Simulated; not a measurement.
# Lu2P2, r2SCAN: a self-consistent calculation at fixed positions

Program: an electronic-structure code (development build), plane waves with its own PAW datasets. The cell is a known structure type with other elements put in, at an estimated volume. It was generated, and needn't be a real material.

## Input

Lengths are in Å, energies in eV and positions fractional. Keys for the starting density, mixing and convergence are left out.

```yaml
crystal:
  lattice:
    - [0.0, 3.538513, 0.0]
    - [3.538513, 0.0, 0.0]
    - [1.769256, 1.769256, -6.05538]
  atoms:
    - { symbol: Lu, position: [0.0, 0.0, 0.0] }
    - { symbol: Lu, position: [0.75, 0.25, 0.5] }
    - { symbol: P, position: [0.5, 0.5, 0.0] }
    - { symbol: P, position: [0.25, 0.75, 0.5] }
kpoints:
  mp_grid: { grid: [5, 5, 3], shift: [0.0, 0.0, 0.5] }
magnetization:
  spin_polarized: false
scf:
  occupations: { method: fermi_dirac }
  lower_state_search: "off"
hamiltonian:
  pseudopotentials: { kind: paw }
  xc: r2scan
basis:
  ecutwfc: 500
```

## Result

- Free energy: -31009.1884 eV per cell, -7752.2971 eV per atom (its zero depends on the PAW datasets)
- Energy extrapolated to zero smearing: -31009.1743 eV per cell
- Valence electrons: 60
- k-points at the start of the run: 24
- Spin: not polarised

Electrons near each atom are the smooth valence density's integral over a sphere (radii in Å: Lu 1.40, P 1.39). The spheres may overlap, only waves up to 11 Å⁻¹ are summed, and the values aren't ionic charges.

| Atom | Electrons |
|---|---|
| Lu 1 | 23.24 |
| Lu 2 | 23.24 |
| P 3 | 4.94 |
| P 4 | 4.94 |

Long-wave Fourier components of the smooth valence density, as its integral over the cell times exp(-iG·r), in electrons:

| h k l | d, Å | Re | Im |
|---|---|---|---|
| 0 1 0 | 3.397 | 16.0 | -16.0 |
| 0 1 1 | 3.397 | 16.0 | 16.0 |
| 1 0 0 | 3.397 | 16.0 | 16.0 |
| 1 0 1 | 3.397 | 16.0 | -16.0 |
| 0 0 2 | 3.028 | 38.9 | 0.00 |
| 0 1 2 | 2.661 | 14.6 | -14.6 |
| 0 1 -1 | 2.661 | 14.6 | 14.6 |
| 1 0 2 | 2.661 | 14.6 | 14.6 |
| 1 0 -1 | 2.661 | 14.6 | -14.6 |
| 1 1 0 | 2.312 | 30.1 | 0.00 |
| 1 1 2 | 2.312 | 30.1 | 0.00 |
| 1 -1 1 | 2.312 | 30.1 | 0.00 |
| 1 -1 -1 | 2.312 | 30.1 | 0.00 |
| 0 1 3 | 1.999 | 12.4 | 12.4 |

This state isn't known to be the ground state.
